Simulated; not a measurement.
# Ba7F16, PBE: a self-consistent calculation at fixed positions

Program: an electronic-structure code (development build), plane waves with its own PAW datasets. The cell is a crystal's, with a point defect. It was generated, and needn't be a real material.

## Input

Lengths are in Å, energies in eV and positions fractional. Keys for the starting density, mixing and convergence are left out.

```yaml
crystal:
  lattice:
    - [0.0, 6.20278634, 6.20278634]
    - [6.20278634, 0.0, 6.20278634]
    - [6.20278634, 6.20278634, 0.0]
  atoms:
    - { symbol: Ba, position: [0.0, 0.0, 0.5] }
    - { symbol: Ba, position: [0.0, 0.5, 0.0] }
    - { symbol: Ba, position: [0.0, 0.5, 0.5] }
    - { symbol: Ba, position: [0.5, 0.0, 0.0] }
    - { symbol: Ba, position: [0.5, 0.0, 0.5] }
    - { symbol: Ba, position: [0.5, 0.5, 0.0] }
    - { symbol: Ba, position: [0.5, 0.5, 0.5] }
    - { symbol: F, position: [0.127774961, 0.127774961, 0.127774961], spin: 0.125 }
    - { symbol: F, position: [0.127774961, 0.127774961, 0.616675117], spin: 0.125 }
    - { symbol: F, position: [0.127774961, 0.616675117, 0.127774961], spin: 0.125 }
    - { symbol: F, position: [0.125, 0.625, 0.625] }
    - { symbol: F, position: [0.616675117, 0.127774961, 0.127774961], spin: 0.125 }
    - { symbol: F, position: [0.625, 0.125, 0.625] }
    - { symbol: F, position: [0.625, 0.625, 0.125] }
    - { symbol: F, position: [0.625, 0.625, 0.625] }
    - { symbol: F, position: [0.375, 0.375, 0.375] }
    - { symbol: F, position: [0.375, 0.375, 0.875] }
    - { symbol: F, position: [0.375, 0.875, 0.375] }
    - { symbol: F, position: [0.383324883, 0.872225039, 0.872225039], spin: 0.125 }
    - { symbol: F, position: [0.875, 0.375, 0.375] }
    - { symbol: F, position: [0.872225039, 0.383324883, 0.872225039], spin: 0.125 }
    - { symbol: F, position: [0.872225039, 0.872225039, 0.383324883], spin: 0.125 }
    - { symbol: F, position: [0.872225039, 0.872225039, 0.872225039], spin: 0.125 }
kpoints:
  mp_grid: { grid: [3, 3, 3], shift: [0.0, 0.0, 0.0] }
magnetization:
  spin_polarized: true
scf:
  occupations: { method: fermi_dirac, width: 0.0171 }
hamiltonian:
  pseudopotentials: { kind: paw }
  xc: pbe
basis:
  ecutwfc: 420
total_charge: -1
```

## Result

- Free energy: -54614.0892 eV per cell, -2374.5256 eV per atom (its zero depends on the PAW datasets)
- Energy extrapolated to zero smearing: -54614.0761 eV per cell
- Valence electrons: 183
- k-points at the start of the run: 4
- Spin: collinear
- Total spin moment of the cell: about 1.0 μB

Electrons near each atom are the smooth valence density's integral over a sphere (radii in Å: Ba 1.40, F 0.96). The spheres may overlap, only waves up to 11 Å⁻¹ are summed, and the values aren't ionic charges. The spin moments are the program's own, from other spheres that don't overlap.

| Atom | Electrons | Spin moment, μB |
|---|---|---|
| Ba 1 | 7.37 | 0.00 |
| Ba 2 | 7.37 | 0.00 |
| Ba 3 | 7.37 | 0.00 |
| Ba 4 | 7.37 | 0.00 |
| Ba 5 | 7.37 | 0.00 |
| Ba 6 | 7.37 | 0.00 |
| Ba 7 | 7.37 | 0.00 |
| F 8 | 6.65 | 0.12 |
| F 9 | 6.65 | 0.12 |
| F 10 | 6.65 | 0.12 |
| F 11 | 6.71 | 0.00 |
| F 12 | 6.65 | 0.12 |
| F 13 | 6.71 | 0.00 |
| F 14 | 6.71 | 0.00 |
| F 15 | 6.71 | 0.00 |
| F 16 | 6.71 | 0.00 |
| F 17 | 6.71 | 0.00 |
| F 18 | 6.71 | 0.00 |
| F 19 | 6.65 | 0.12 |
| F 20 | 6.71 | 0.00 |
| F 21 | 6.65 | 0.12 |
| F 22 | 6.65 | 0.12 |
| F 23 | 6.65 | 0.12 |

Long-wave Fourier components of the smooth valence density, as its integral over the cell times exp(-iG·r), in electrons:

| h k l | d, Å | Re | Im |
|---|---|---|---|
| 0 0 1 | 7.162 | -8.73 | 0.00 |
| 0 1 0 | 7.162 | -8.73 | 0.00 |
| 1 0 0 | 7.162 | -8.73 | 0.00 |
| 1 1 1 | 7.162 | -8.73 | 0.00 |
| 0 1 1 | 6.203 | -9.13 | 0.00 |
| 1 0 1 | 6.203 | -9.13 | 0.00 |
| 1 1 0 | 6.203 | -9.13 | 0.00 |
| 1 2 1 | 4.386 | -5.60 | 0.00 |
| 2 1 1 | 4.386 | -5.60 | 0.00 |
| 0 1 -1 | 4.386 | -5.60 | 0.00 |
| 1 0 -1 | 4.386 | -5.60 | 0.00 |
| 1 1 2 | 4.386 | -5.60 | 0.00 |
| 1 -1 0 | 4.386 | -5.60 | 0.00 |
| 0 1 2 | 3.740 | -4.99 | 0.00 |

This state isn't known to be the ground state.
